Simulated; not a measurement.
# SrFe2As2, a composed functional: a self-consistent calculation at fixed positions

Program: an electronic-structure code (development build), plane waves with its own PAW datasets. The cell is strained, with displaced atoms. It was generated, and needn't be a real material.

## Input

Lengths are in Å, energies in eV and positions fractional. Keys for the starting density, mixing and convergence are left out.

```yaml
crystal:
  lattice:
    - [-2.785411, 2.676021, 0.097617]
    - [-0.214777, 2.676428, 6.116267]
    - [2.743239, 2.633383, -0.078119]
  atoms:
    - { symbol: Sr, position: [0.092201, 0.001641, 0.966719] }
    - { symbol: Fe, position: [0.774728, 0.537552, 0.237669] }
    - { symbol: Fe, position: [0.338568, 0.461849, 0.785176] }
    - { symbol: As, position: [0.649072, 0.730746, 0.676657] }
    - { symbol: As, position: [0.344882, 0.304126, 0.381627] }
kpoints:
  mp_grid: { grid: [5, 3, 5], shift: [0.5, 0.0, 0.5] }
magnetization:
  spin_polarized: false
scf:
  occupations: { method: fermi_dirac }
  lower_state_search: "off"
hamiltonian:
  pseudopotentials: { kind: paw }
  xc: { exchange: { rpbe: 0.53, pbe: 0.47 }, correlation: lyp }
basis:
  ecutwfc: 420
```

## Result

- Free energy: -22232.9766 eV per cell, -4446.5953 eV per atom (its zero depends on the PAW datasets)
- Energy extrapolated to zero smearing: -22232.9084 eV per cell
- Valence electrons: 72
- k-points at the start of the run: 38
- Spin: not polarised

Electrons near each atom are the smooth valence density's integral over a sphere (radii in Å: Sr 1.40, Fe 1.40, As 1.40). The spheres may overlap, only waves up to 11 Å⁻¹ are summed, and the values aren't ionic charges.

| Atom | Electrons |
|---|---|
| Sr 1 | 8.15 |
| Fe 2 | 16.26 |
| Fe 3 | 16.28 |
| As 4 | 14.58 |
| As 5 | 14.83 |

Long-wave Fourier components of the smooth valence density, as its integral over the cell times exp(-iG·r), in electrons:

| h k l | d, Å | Re | Im |
|---|---|---|---|
| 0 1 0 | 6.097 | -26.7 | 0.54 |
| 1 1 0 | 3.729 | -11.2 | -1.57 |
| 0 0 1 | 3.666 | -3.99 | 3.43 |
| 1 0 0 | 3.626 | -13.1 | -1.61 |
| 0 1 1 | 3.586 | -6.04 | 5.11 |
| 0 2 0 | 3.049 | 7.32 | 4.00 |
| 1 2 0 | 2.869 | 26.2 | -8.05 |
| 0 1 -1 | 2.830 | 13.5 | -0.28 |
| 1 0 -1 | 2.760 | 0.69 | 7.09 |
| 1 -1 0 | 2.732 | 29.4 | -3.21 |
| 0 2 1 | 2.723 | 12.5 | -5.37 |
| 1 1 1 | 2.654 | 2.22 | 2.29 |
| 1 1 -1 | 2.576 | 18.8 | -8.80 |
| 1 -1 -1 | 2.457 | 16.8 | -9.30 |

This state isn't known to be the ground state.
